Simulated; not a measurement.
# Si, PBE0: a self-consistent calculation at fixed positions

Program: an electronic-structure code (development build), plane waves with its own PAW datasets. The cell is a known structure type with other elements put in, then strained and with its atoms displaced. It was generated, and needn't be a real material.

## Input

Lengths are in Å, energies in eV and positions fractional. Keys for the starting density, mixing and convergence are left out.

```yaml
crystal:
  lattice:
    - [-1.789172, 1.798244, 1.793934]
    - [1.803955, -1.785811, 1.796285]
    - [1.778872, 1.775512, -1.781502]
  atoms:
    - { symbol: Si, position: [0.146151, 0.123911, 0.112148] }
kpoints:
  mp_grid: { grid: [4, 4, 4], shift: [0, 0, 0] }
magnetization:
  spin_polarized: false
scf:
  occupations: { method: fermi_dirac }
hamiltonian:
  pseudopotentials: { kind: paw }
  xc: pbe0
basis:
  ecutwfc: 420
```

## Result

The hybrid ran on the mesh above. Its free energy and density were then corrected to a 7×7×7 mesh, by adding the change that a PBE run showed between the two meshes.

- Free energy: -635.0299 eV per cell, -635.0299 eV per atom (its zero depends on the PAW datasets)
- Valence electrons: 4
- k-points at the start of the run: 36
- Spin: not polarised

Electrons near each atom are the smooth valence density's integral over a sphere (radii in Å: Si 1.40). The spheres may overlap, only waves up to 11 Å⁻¹ are summed, and the values aren't ionic charges.

| Atom | Electrons |
|---|---|
| Si 1 | 2.68 |

Long-wave Fourier components of the smooth valence density, as its integral over the cell times exp(-iG·r), in electrons:

| h k l | d, Å | Re | Im |
|---|---|---|---|
| 0 1 0 | 2.546 | 0.33 | -0.33 |
| 1 0 0 | 2.542 | 0.29 | -0.38 |
| 1 -1 0 | 2.538 | 0.47 | -0.07 |
| 1 0 -1 | 2.526 | 0.43 | -0.09 |
| 0 1 -1 | 2.524 | 0.44 | -0.03 |
| 0 0 1 | 2.523 | 0.31 | -0.27 |
| 1 1 -1 | 1.795 | -0.05 | 0.07 |
| 1 -1 -1 | 1.791 | -0.08 | -0.05 |
| 1 -1 1 | 1.787 | -0.06 | 0.06 |
| 1 1 0 | 1.470 | 0.02 | 0.12 |
| 1 -2 0 | 1.468 | -0.10 | -0.07 |
| 0 2 -1 | 1.466 | -0.08 | 0.09 |
| 0 1 1 | 1.465 | -0.01 | 0.13 |
| 2 -1 0 | 1.465 | -0.06 | 0.10 |

This state isn't known to be the ground state.
